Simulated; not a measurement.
# Ba4B4O12Mg2Fe, LDA: a self-consistent calculation at fixed positions

Program: an electronic-structure code (development build), plane waves with its own PAW datasets. The cell is a crystal's, with a point defect. It was generated, and needn't be a real material.

## Input

Lengths are in Å, energies in eV and positions fractional. Keys for the starting density, mixing and convergence are left out.

```yaml
crystal:
  lattice:
    - [5.547482, 3.231821, -5.480762]
    - [-2.735157, 4.853019, 0.040399]
    - [2.812502, 1.710405, 5.571306]
  atoms:
    - { symbol: Ba, position: [0.26855, 0.500839, 0.983198] }
    - { symbol: Ba, position: [0.780183, 0.999927, 0.446116] }
    - { symbol: Ba, position: [0.208145, 0.003757, 0.538396] }
    - { symbol: Ba, position: [0.731667, 0.518343, 0.03061] }
    - { symbol: B, position: [0.100912, 0.494427, 0.305774] }
    - { symbol: B, position: [0.59492, 0.996118, 0.846938] }
    - { symbol: B, position: [0.400038, 0.973455, 0.164406] }
    - { symbol: B, position: [0.903751, 0.506525, 0.687914] }
    - { symbol: O, position: [0.026513, 0.720935, 0.256652] }
    - { symbol: O, position: [0.501995, 0.199344, 0.727667] }
    - { symbol: O, position: [0.022293, 0.246657, 0.242847] }
    - { symbol: O, position: [0.515026, 0.784883, 0.72992] }
    - { symbol: O, position: [0.244666, 0.487189, 0.466745] }
    - { symbol: O, position: [0.753267, 0.998319, 0.971171] }
    - { symbol: O, position: [0.481002, 0.768432, 0.250349] }
    - { symbol: O, position: [0.988573, 0.266353, 0.751215] }
    - { symbol: O, position: [0.249286, 0.021787, 0.030477] }
    - { symbol: O, position: [0.749553, 0.489807, 0.516997] }
    - { symbol: O, position: [0.493412, 0.232399, 0.257287] }
    - { symbol: O, position: [0.993191, 0.713608, 0.745533] }
    - { symbol: Mg, position: [0.995152, 0.01322, 0.001711] }
    - { symbol: Mg, position: [0.483395, 0.505656, 0.492159] }
    - { symbol: Fe, position: [0.972905, 0.444745, 0.463216], spin: 4.0 }
kpoints:
  mp_grid: { grid: [2, 3, 3], shift: [0.0, 0.0, 0.0] }
magnetization:
  spin_polarized: true
scf:
  occupations: { method: methfessel_paxton, width: 0.0632 }
hamiltonian:
  pseudopotentials: { kind: paw }
  xc: lda
basis:
  ecutwfc: 420
```

## Result

- Free energy: -38624.4578 eV per cell, -1679.3243 eV per atom (its zero depends on the PAW datasets)
- Energy extrapolated to zero smearing: -38624.4578 eV per cell
- Valence electrons: 160
- k-points at the start of the run: 10
- Spin: collinear
- Total spin moment of the cell: about 2.0 μB

Electrons near each atom are the smooth valence density's integral over a sphere (radii in Å: Ba 1.40, B 1.15, O 0.95, Mg 1.40, Fe 1.40). The spheres may overlap, only waves up to 11 Å⁻¹ are summed, and the values aren't ionic charges. The spin moments are the program's own, from other spheres that don't overlap.

| Atom | Electrons | Spin moment, μB |
|---|---|---|
| Ba 1 | 7.38 | 0.00 |
| Ba 2 | 7.38 | -0.01 |
| Ba 3 | 7.40 | 0.00 |
| Ba 4 | 7.37 | -0.01 |
| B 5 | 5.25 | -0.01 |
| B 6 | 4.20 | 0.00 |
| B 7 | 4.22 | 0.00 |
| B 8 | 4.82 | -0.01 |
| O 9 | 5.80 | 0.04 |
| O 10 | 5.69 | 0.00 |
| O 11 | 5.77 | 0.01 |
| O 12 | 5.69 | 0.00 |
| O 13 | 5.77 | 0.04 |
| O 14 | 5.78 | 0.00 |
| O 15 | 5.80 | 0.00 |
| O 16 | 5.73 | 0.03 |
| O 17 | 5.77 | 0.00 |
| O 18 | 5.70 | 0.02 |
| O 19 | 5.60 | 0.00 |
| O 20 | 5.77 | 0.04 |
| Mg 21 | 9.44 | 0.00 |
| Mg 22 | 9.34 | 0.00 |
| Fe 23 | 17.30 | 1.45 |

Long-wave Fourier components of the smooth valence density, as the integral over the cell of the density times exp(-iG·r), in electrons:

| h k l | d, Å | Re | Im |
|---|---|---|---|
| 1 0 0 | 8.315 | 17.0 | 0.46 |
| 0 0 1 | 6.372 | -15.1 | -6.05 |
| 0 1 0 | 5.569 | -12.1 | -5.93 |
| 1 0 -1 | 5.540 | 3.12 | 1.28 |
| 1 0 1 | 4.683 | -7.80 | -3.87 |
| 1 1 0 | 4.649 | -5.77 | -7.02 |
| 1 -1 0 | 4.605 | -4.77 | 5.39 |
| 0 1 1 | 4.245 | 29.1 | 8.52 |
| 2 0 0 | 4.157 | 30.7 | 4.27 |
| 0 1 -1 | 4.143 | 31.7 | -0.18 |
| 1 -1 -1 | 3.956 | 10.9 | -1.72 |
| 1 1 -1 | 3.900 | 9.56 | 5.50 |
| 2 0 -1 | 3.794 | -14.1 | -2.90 |
| 1 1 1 | 3.627 | 9.00 | 3.59 |

This state isn't known to be the ground state.
